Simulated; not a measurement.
# Ba2O2, a composed functional: a self-consistent calculation at fixed positions

Program: an electronic-structure code (development build), plane waves with its own PAW datasets. The cell is strained, with displaced atoms. It was generated, and needn't be a real material.

## Input

Lengths are in Å, energies in eV and positions fractional. Keys for the starting density, mixing and convergence are left out.

```yaml
crystal:
  lattice:
    - [-2.794706, 0.056919, 2.648938]
    - [2.812961, 0.093717, 2.667194]
    - [0.036799, 5.59801, 0.150636]
  atoms:
    - { symbol: Ba, position: [0.943079, 0.019183, 0.971101] }
    - { symbol: Ba, position: [0.42304, 0.500956, 0.469401] }
    - { symbol: O, position: [0.05768, 0.899855, 0.538937] }
    - { symbol: O, position: [0.482709, 0.493911, 0.052461] }
kpoints:
  mp_grid: { grid: [3, 3, 2], shift: [0, 0, 0] }
magnetization:
  spin_polarized: false
scf:
  occupations: { method: fermi_dirac, width: 0.0252 }
hamiltonian:
  pseudopotentials: { kind: paw }
  xc: { preset: r2scan0, exx: 0.277 }
basis:
  ecutwfc: 500
```

## Result

The hybrid ran on the mesh above. Its free energy and density were then corrected to a 5×5×3 mesh, by adding the change that an r2SCAN run showed between the two meshes.

- Free energy: -13070.5464 eV per cell, -3267.6366 eV per atom (its zero depends on the PAW datasets)
- Valence electrons: 32
- k-points at the start of the run: 10
- Spin: not polarised

Electrons near each atom are the smooth valence density's integral over a sphere (radii in Å: Ba 1.40, O 0.95). The spheres may overlap, only waves up to 11 Å⁻¹ are summed, and the values aren't ionic charges.

| Atom | Electrons |
|---|---|
| Ba 1 | 7.41 |
| Ba 2 | 7.61 |
| O 3 | 5.73 |
| O 4 | 5.69 |

Long-wave Fourier components of the smooth valence density, as its integral over the cell times exp(-iG·r), in electrons:

| h k l | d, Å | Re | Im |
|---|---|---|---|
| 0 0 1 | 5.591 | -0.18 | -0.55 |
| 0 1 0 | 3.868 | -1.13 | 2.34 |
| 1 0 0 | 3.844 | -0.14 | -3.05 |
| 0 1 1 | 3.256 | -1.40 | 0.55 |
| 1 0 1 | 3.215 | -2.31 | 8.27 |
| 1 0 -1 | 3.123 | -1.87 | 0.23 |
| 0 1 -1 | 3.110 | -0.34 | -7.15 |
| 1 -1 0 | 2.804 | 12.3 | -0.63 |
| 0 0 2 | 2.796 | 13.1 | -2.64 |
| 1 1 0 | 2.655 | 13.3 | 3.61 |
| 1 -1 -1 | 2.519 | 0.74 | 4.32 |
| 1 -1 1 | 2.493 | 2.52 | 2.78 |
| 1 1 1 | 2.451 | 0.21 | -1.26 |
| 1 1 -1 | 2.349 | 0.14 | -0.58 |

This state isn't known to be the ground state.
